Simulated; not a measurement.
# Sb2Eu2Mn2O2, PBE: a self-consistent calculation at fixed positions

Program: an electronic-structure code (development build), plane waves with its own PAW datasets. The cell is a known structure type with other elements put in, then strained and with its atoms displaced. It was generated, and needn't be a real material.

## Input

Lengths are in Å, energies in eV and positions fractional. Keys for the starting density, mixing and convergence are left out.

```yaml
crystal:
  lattice:
    - [4.240188, -0.006188, 0.000733]
    - [-0.006188, 4.249617, 0.013922]
    - [0.001605, 0.030465, 9.316343]
  atoms:
    - { symbol: Sb, position: [0.984266, 0.511057, 0.319459] }
    - { symbol: Sb, position: [0.496057, 0.998968, 0.682074] }
    - { symbol: Eu, position: [0.510131, 0.996447, 0.147419] }
    - { symbol: Eu, position: [0.998596, 0.491493, 0.856242] }
    - { symbol: Mn, position: [0.002502, 0.001092, 0.501804] }
    - { symbol: Mn, position: [0.507968, 0.516726, 0.492681] }
    - { symbol: O, position: [0.504963, 0.483816, 0.997321] }
    - { symbol: O, position: [0.990518, 0.016574, 0.997385] }
kpoints:
  mp_grid: { grid: [4, 4, 2], shift: [0.5, 0.5, 0.5] }
magnetization:
  spin_polarized: false
scf:
  occupations: { method: fermi_dirac }
  lower_state_search: "off"
hamiltonian:
  pseudopotentials: { kind: paw }
  xc: pbe
basis:
  ecutwfc: 420
```

## Result

- Free energy: -39425.2261 eV per cell, -4928.1533 eV per atom (its zero depends on the PAW datasets)
- Energy extrapolated to zero smearing: -39424.2363 eV per cell
- Valence electrons: 106
- k-points at the start of the run: 16
- Spin: not polarised

Electrons near each atom are the smooth valence density's integral over a sphere (radii in Å: Sb 1.40, Eu 1.40, Mn 1.40, O 0.95). The spheres may overlap, only waves up to 11 Å⁻¹ are summed, and the values aren't ionic charges.

| Atom | Electrons |
|---|---|
| Sb 1 | 13.24 |
| Sb 2 | 13.19 |
| Eu 3 | 14.61 |
| Eu 4 | 14.62 |
| Mn 5 | 14.26 |
| Mn 6 | 14.28 |
| O 7 | 5.54 |
| O 8 | 5.54 |

Long-wave Fourier components of the smooth valence density, as its integral over the cell times exp(-iG·r), in electrons:

| h k l | d, Å | Re | Im |
|---|---|---|---|
| 0 0 1 | 9.316 | -9.48 | -0.46 |
| 0 0 2 | 4.658 | 14.5 | 1.55 |
| 0 1 0 | 4.250 | 0.11 | 0.60 |
| 1 0 0 | 4.240 | -0.02 | 2.64 |
| 0 1 1 | 3.876 | 1.19 | -1.20 |
| 1 0 1 | 3.860 | 1.85 | 0.01 |
| 1 0 -1 | 3.859 | -1.61 | 0.45 |
| 0 1 -1 | 3.857 | -1.59 | -4.41 |
| 0 1 2 | 3.150 | -0.28 | -34.8 |
| 1 0 2 | 3.136 | 0.23 | 32.1 |
| 1 0 -2 | 3.135 | 1.06 | -31.7 |
| 0 1 -2 | 3.129 | -0.71 | 34.0 |
| 0 0 3 | 3.105 | -12.4 | -0.26 |
| 1 -1 0 | 3.006 | -7.10 | 0.22 |

This state isn't known to be the ground state.
